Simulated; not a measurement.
# Sr2CrO4, RPBE with spin-orbit coupling: a self-consistent calculation at fixed positions

Program: an electronic-structure code (development build), plane waves with its own PAW datasets. The cell is a known structure type with other elements put in, at an estimated volume. It was generated, and needn't be a real material.

## Input

Lengths are in Å, energies in eV and positions fractional. Keys for the starting density, mixing and convergence are left out.

```yaml
crystal:
  lattice:
    - [0.0, 3.853055, 0.0]
    - [3.853055, 0.0, 0.0]
    - [1.926527, 1.926527, -6.249806]
  atoms:
    - { symbol: Sr, position: [0.355, 0.355, 0.29] }
    - { symbol: Sr, position: [0.645, 0.645, 0.71] }
    - { symbol: Cr, position: [0.0, 0.0, 0.0], spin: 3, spin_axis: [0.52876, -0.73735, -0.42038] }
    - { symbol: O, position: [0.5, 0.0, 0.0] }
    - { symbol: O, position: [0.0, 0.5, 0.0] }
    - { symbol: O, position: [0.152, 0.152, 0.696] }
    - { symbol: O, position: [0.848, 0.848, 0.304] }
kpoints:
  mp_grid: { grid: [5, 5, 3], shift: [0.0, 0.0, 0.0] }
magnetization:
  noncollinear: true
  spin_orbit: true
scf:
  occupations: { method: gaussian, width: 0.0726 }
hamiltonian:
  pseudopotentials: { kind: paw_fr }
  xc: rpbe
basis:
  ecutwfc: 420
```

## Result

- Free energy: -12769.6369 eV per cell, -1824.2338 eV per atom (its zero depends on the PAW datasets)
- Energy extrapolated to zero smearing: -12769.6327 eV per cell
- Valence electrons: 58
- k-points at the start of the run: 38
- Spin: spinor wavefunctions
- Total spin moment of the cell: about (1.2, -1.6, -0.1) μB

Electrons near each atom are the smooth valence density's integral over a sphere (radii in Å: Sr 1.40, Cr 1.40, O 0.95). The spheres may overlap, only waves up to 11 Å⁻¹ are summed, and the values aren't ionic charges. The spin moments are the program's own, under a smooth weight round each atom that overlaps its neighbours', so an atom can show some of a neighbour's spin and they needn't add up to the total.

| Atom | Electrons | Spin moment (x, y, z), μB |
|---|---|---|
| Sr 1 | 8.10 | 0.00, 0.00, 0.00 |
| Sr 2 | 8.10 | 0.00, 0.00, 0.00 |
| Cr 3 | 14.66 | 0.98, -1.37, -0.10 |
| O 4 | 5.75 | 0.11, -0.15, -0.01 |
| O 5 | 5.74 | 0.11, -0.15, -0.01 |
| O 6 | 5.68 | 0.09, -0.12, -0.01 |
| O 7 | 5.68 | 0.09, -0.12, -0.01 |

Long-wave Fourier components of the smooth valence density, as its integral over the cell times exp(-iG·r), in electrons:

| h k l | d, Å | Re | Im |
|---|---|---|---|
| 0 0 1 | 6.250 | 16.0 | 0.00 |
| 0 1 0 | 3.682 | 9.11 | 0.00 |
| 1 0 0 | 3.682 | 9.11 | 0.00 |
| 0 1 1 | 3.682 | 9.11 | 0.00 |
| 1 0 1 | 3.682 | 9.11 | 0.00 |
| 0 0 2 | 3.125 | 2.76 | 0.00 |
| 0 1 -1 | 2.829 | 8.35 | 0.00 |
| 1 0 -1 | 2.829 | 8.35 | 0.00 |
| 0 1 2 | 2.829 | 8.35 | 0.00 |
| 1 0 2 | 2.829 | 8.35 | 0.00 |
| 1 -1 0 | 2.724 | 17.0 | 0.00 |
| 1 1 1 | 2.724 | 17.0 | 0.00 |
| 1 1 0 | 2.498 | -4.30 | 0.00 |
| 1 -1 1 | 2.498 | -4.30 | 0.00 |

This state isn't known to be the ground state.
